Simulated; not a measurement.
# SnTaO3, r2SCAN: a self-consistent calculation at fixed positions

Program: an electronic-structure code (development build), plane waves with its own PAW datasets. The cell matches entry 1001775 of the Crystallography Open Database, at 1.005 times its volume per atom.

## Input

Lengths are in Å, energies in eV and positions fractional. Keys for the starting density, mixing and convergence are left out.

```yaml
crystal:
  lattice:
    - [3.886666, 0.0, 0.0]
    - [0.0, 3.886666, 0.0]
    - [0.0, 0.0, 3.886666]
  atoms:
    - { symbol: Sn, position: [0.0, 0.0, 0.0] }
    - { symbol: Ta, position: [0.5, 0.5, 0.5] }
    - { symbol: O, position: [0.0, 0.5, 0.5] }
    - { symbol: O, position: [0.5, 0.0, 0.5] }
    - { symbol: O, position: [0.5, 0.5, 0.0] }
kpoints:
  mp_grid: { grid: [5, 5, 5], shift: [0.5, 0.5, 0.5] }
magnetization:
  spin_polarized: false
scf:
  occupations: { method: fermi_dirac, width: 0.0246 }
  lower_state_search: "off"
hamiltonian:
  pseudopotentials: { kind: paw }
  xc: r2scan
basis:
  ecutwfc: 500
```

## Result

- Free energy: -17690.5755 eV per cell, -3538.1151 eV per atom (its zero depends on the PAW datasets)
- Energy extrapolated to zero smearing: -17690.5725 eV per cell
- Valence electrons: 45
- k-points at the start of the run: 10
- Spin: not polarised

Electrons near each atom are the smooth valence density's integral over a sphere (radii in Å: Sn 1.40, Ta 1.40, O 0.95). The spheres may overlap, only waves up to 11 Å⁻¹ are summed, and the values aren't ionic charges.

| Atom | Electrons |
|---|---|
| Sn 1 | 11.98 |
| Ta 2 | 12.45 |
| O 3 | 5.87 |
| O 4 | 5.87 |
| O 5 | 5.87 |

Long-wave Fourier components of the smooth valence density, as its integral over the cell times exp(-iG·r), in electrons:

| h k l | d, Å | Re | Im |
|---|---|---|---|
| 0 0 1 | 3.887 | -3.70 | 0.00 |
| 0 1 0 | 3.887 | -3.70 | 0.00 |
| 1 0 0 | 3.887 | -3.70 | 0.00 |
| 0 1 1 | 2.748 | 9.12 | 0.00 |
| 0 1 -1 | 2.748 | 9.12 | 0.00 |
| 1 0 1 | 2.748 | 9.12 | 0.00 |
| 1 0 -1 | 2.748 | 9.12 | 0.00 |
| 1 1 0 | 2.748 | 9.12 | 0.00 |
| 1 -1 0 | 2.748 | 9.12 | 0.00 |
| 1 1 1 | 2.244 | 12.3 | 0.00 |
| 1 1 -1 | 2.244 | 12.3 | 0.00 |
| 1 -1 1 | 2.244 | 12.3 | 0.00 |
| 1 -1 -1 | 2.244 | 12.3 | 0.00 |
| 0 0 2 | 1.943 | 17.2 | 0.00 |

This state isn't known to be the ground state.
